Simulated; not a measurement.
# Cl2Cd2Br5, PBE: a self-consistent calculation at fixed positions

Program: an electronic-structure code (development build), plane waves with its own PAW datasets. The cell is a crystal's, with a point defect. It was generated, and needn't be a real material.

## Input

Lengths are in Å, energies in eV and positions fractional. Keys for the starting density, mixing and convergence are left out.

```yaml
crystal:
  lattice:
    - [3.577137, 6.273231, 0.009706]
    - [-3.570415, 6.26935, -0.173346]
    - [0.159695, -0.082423, 6.512861]
  atoms:
    - { symbol: Cl, position: [0.332557, 0.30761, 0.634731] }
    - { symbol: Cl, position: [0.688496, 0.690772, 0.15203] }
    - { symbol: Cd, position: [0.978879, 0.013143, 0.379547] }
    - { symbol: Cd, position: [0.001968, 0.01504, 0.893216] }
    - { symbol: Br, position: [0.165608, 0.179865, 0.12784] }
    - { symbol: Br, position: [0.867241, 0.307189, 0.627812] }
    - { symbol: Br, position: [0.675611, 0.177875, 0.135873] }
    - { symbol: Br, position: [0.814988, 0.824846, 0.616078] }
    - { symbol: Br, position: [0.173301, 0.638378, 0.170448] }
kpoints:
  mp_grid: { grid: [3, 3, 3], shift: [0.5, 0.0, 0.0] }
magnetization:
  spin_polarized: false
scf:
  occupations: { method: cold, width: 0.0512 }
  lower_state_search: "off"
hamiltonian:
  pseudopotentials: { kind: paw }
  xc: pbe
basis:
  ecutwfc: 420
```

## Result

- Free energy: -32584.3827 eV per cell, -3620.4870 eV per atom (its zero depends on the PAW datasets)
- Energy extrapolated to zero smearing: -32584.3801 eV per cell
- Valence electrons: 89
- k-points at the start of the run: 14
- Spin: not polarised

Electrons near each atom are the smooth valence density's integral over a sphere (radii in Å: Cl 1.28, Cd 1.40, Br 1.40). The spheres may overlap, only waves up to 11 Å⁻¹ are summed, and the values aren't ionic charges.

| Atom | Electrons |
|---|---|
| Cl 1 | 5.95 |
| Cl 2 | 5.93 |
| Cd 3 | 18.87 |
| Cd 4 | 18.72 |
| Br 5 | 5.99 |
| Br 6 | 6.13 |
| Br 7 | 6.09 |
| Br 8 | 5.90 |
| Br 9 | 5.92 |

Long-wave Fourier components of the smooth valence density, as its integral over the cell times exp(-iG·r), in electrons:

| h k l | d, Å | Re | Im |
|---|---|---|---|
| 0 0 1 | 6.505 | 2.78 | -7.19 |
| 1 1 0 | 6.270 | 28.7 | 3.95 |
| 1 0 0 | 6.211 | 39.2 | 7.12 |
| 0 1 0 | 6.200 | 33.0 | -9.38 |
| 0 1 -1 | 4.620 | -3.09 | 2.85 |
| 1 1 -1 | 4.574 | 2.42 | -1.84 |
| 1 0 1 | 4.563 | -0.56 | -3.49 |
| 1 1 1 | 4.457 | 2.58 | -7.46 |
| 1 0 -1 | 4.424 | -0.81 | -3.70 |
| 0 1 1 | 4.367 | 6.77 | 0.67 |
| 2 1 0 | 3.611 | 34.0 | -0.69 |
| 1 2 0 | 3.604 | 26.3 | -6.54 |
| 1 -1 0 | 3.571 | 34.5 | 6.61 |
| 0 0 2 | 3.252 | 0.27 | 4.91 |

This state isn't known to be the ground state.
